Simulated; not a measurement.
# Mo, r2SCAN +U: a self-consistent calculation at fixed positions

Program: an electronic-structure code (development build), plane waves with its own PAW datasets. The system is an isolated atom, molecule or cluster in a periodic box.

## Input

Lengths are in Å, energies in eV and positions fractional. Keys for the starting density, mixing and convergence are left out.

```yaml
crystal:
  lattice:
    - [8.309606, 0.0, 0.0]
    - [0.0, 10.453289, 0.0]
    - [0.0, 0.0, 9.480894]
  atoms:
    - { symbol: Mo, position: [0.450699, 0.5256, 0.16892] }
kpoints:
  mp_grid: { grid: [1, 1, 1], shift: [0.0, 0.0, 0.0] }
magnetization:
  spin_polarized: false
scf:
  occupations: { method: fermi_dirac, width: 0.0831 }
  lower_state_search: "off"
hamiltonian:
  pseudopotentials: { kind: paw }
  xc: r2scan
  hubbard:
    projectors: all-electron-ortho-atomic
    sites: [{ species: Mo, l: d, u_eff: 1.73 }]
basis:
  ecutwfc: 500
```

## Result

- Free energy: -4956.5664 eV per cell, -4956.5664 eV per atom (its zero depends on the PAW datasets)
- Energy extrapolated to zero smearing: -4956.5260 eV per cell
- Valence electrons: 14
- k-points at the start of the run: 1
- Spin: not polarised

Electrons near each atom are the smooth valence density's integral over a sphere (radii in Å: Mo 1.40). The spheres may overlap, only waves up to 11 Å⁻¹ are summed, and the values aren't ionic charges.

| Atom | Electrons |
|---|---|
| Mo 1 | 11.87 |

Eigenvalues of the Hubbard occupation matrices (for one spin):

- Mo 1 4d: 0.02 0.02 0.02 1.00 1.00

Long-wave Fourier components of the smooth valence density, as its integral over the cell times exp(-iG·r), in electrons:

| h k l | d, Å | Re | Im |
|---|---|---|---|
| 0 1 0 | 10.453 | -12.9 | 2.10 |
| 0 0 1 | 9.481 | 6.30 | -11.3 |
| 1 0 0 | 8.310 | -12.0 | -3.84 |
| 0 1 1 | 7.023 | -4.15 | 11.4 |
| 0 1 -1 | 7.023 | -7.55 | -9.52 |
| 1 1 0 | 6.505 | 11.7 | 1.76 |
| 1 -1 0 | 6.505 | 10.6 | 5.38 |
| 1 0 1 | 6.249 | -8.59 | 8.03 |
| 1 0 -1 | 6.249 | -2.33 | -11.5 |
| 1 1 1 | 5.364 | 6.80 | -8.78 |
| 1 1 -1 | 5.364 | 3.92 | 10.4 |
| 1 -1 1 | 5.364 | 9.22 | -6.19 |
| 1 -1 -1 | 5.364 | 0.43 | 11.1 |
| 0 2 0 | 5.227 | 10.5 | -3.49 |

A later search on this cell and these settings reached a state 3.5 meV per atom lower, so the state above isn't the ground state.
